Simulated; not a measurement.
# Cl2Mn, LDA with spin-orbit coupling: a self-consistent calculation at fixed positions

Program: an electronic-structure code (development build), plane waves with its own PAW datasets. The cell is a known structure type with other elements put in, at an estimated volume. It was generated, and needn't be a real material.

## Input

Lengths are in Å, energies in eV and positions fractional. Keys for the starting density, mixing and convergence are left out.

```yaml
crystal:
  lattice:
    - [1.78629495, 3.09395304, 0.0]
    - [-1.78629495, 3.09395304, 0.0]
    - [0.0, -2.06263234, 5.82678067]
  atoms:
    - { symbol: Cl, position: [0.273, 0.273, 0.819] }
    - { symbol: Cl, position: [0.727, 0.727, 0.181] }
    - { symbol: Mn, position: [0.0, 0.0, 0.0], spin: 4.5, spin_axis: [0.5, 0.86603, 0.0] }
kpoints:
  mp_grid: { grid: [6, 6, 3], shift: [0.0, 0.0, 0.5] }
magnetization:
  noncollinear: true
  spin_orbit: true
scf:
  occupations: { method: methfessel_paxton, width: 0.2357 }
hamiltonian:
  pseudopotentials: { kind: paw_fr }
  xc: lda
basis:
  ecutwfc: 420
```

## Result

- Free energy: -5931.1880 eV per cell, -1977.0627 eV per atom (its zero depends on the PAW datasets)
- Energy extrapolated to zero smearing: -5931.1913 eV per cell
- Valence electrons: 29
- k-points at the start of the run: 56
- Spin: spinor wavefunctions
- Total spin moment of the cell: about (2.5, 4.3, 0.0) μB

Electrons near each atom are the smooth valence density's integral over a sphere (radii in Å: Cl 1.28, Mn 1.40). The spheres may overlap, only waves up to 11 Å⁻¹ are summed, and the values aren't ionic charges. The spin moments are the program's own, under a smooth weight round each atom that overlaps its neighbours', so an atom can show some of a neighbour's spin and they needn't add up to the total.

| Atom | Electrons | Spin moment (x, y, z), μB |
|---|---|---|
| Cl 1 | 6.41 | 0.16, 0.28, 0.00 |
| Cl 2 | 6.41 | 0.16, 0.28, 0.00 |
| Mn 3 | 14.66 | 2.01, 3.48, 0.00 |

Long-wave Fourier components of the smooth valence density, as its integral over the cell times exp(-iG·r), in electrons:

| h k l | d, Å | Re | Im |
|---|---|---|---|
| 0 0 1 | 5.827 | 18.1 | 0.00 |
| 0 1 0 | 3.047 | 9.38 | 0.00 |
| 1 0 0 | 3.047 | 9.38 | 0.00 |
| 1 1 -1 | 3.047 | 9.38 | 0.00 |
| 1 1 0 | 2.917 | 3.71 | 0.00 |
| 0 1 -1 | 2.917 | 3.71 | 0.00 |
| 1 0 -1 | 2.917 | 3.71 | 0.00 |
| 0 0 2 | 2.913 | 5.98 | 0.00 |
| 0 1 1 | 2.525 | 13.6 | 0.00 |
| 1 0 1 | 2.525 | 13.6 | 0.00 |
| 1 1 -2 | 2.525 | 13.6 | 0.00 |
| 1 1 1 | 2.317 | 5.73 | 0.00 |
| 0 1 -2 | 2.317 | 5.73 | 0.00 |
| 1 0 -2 | 2.317 | 5.73 | 0.00 |

This state isn't known to be the ground state.
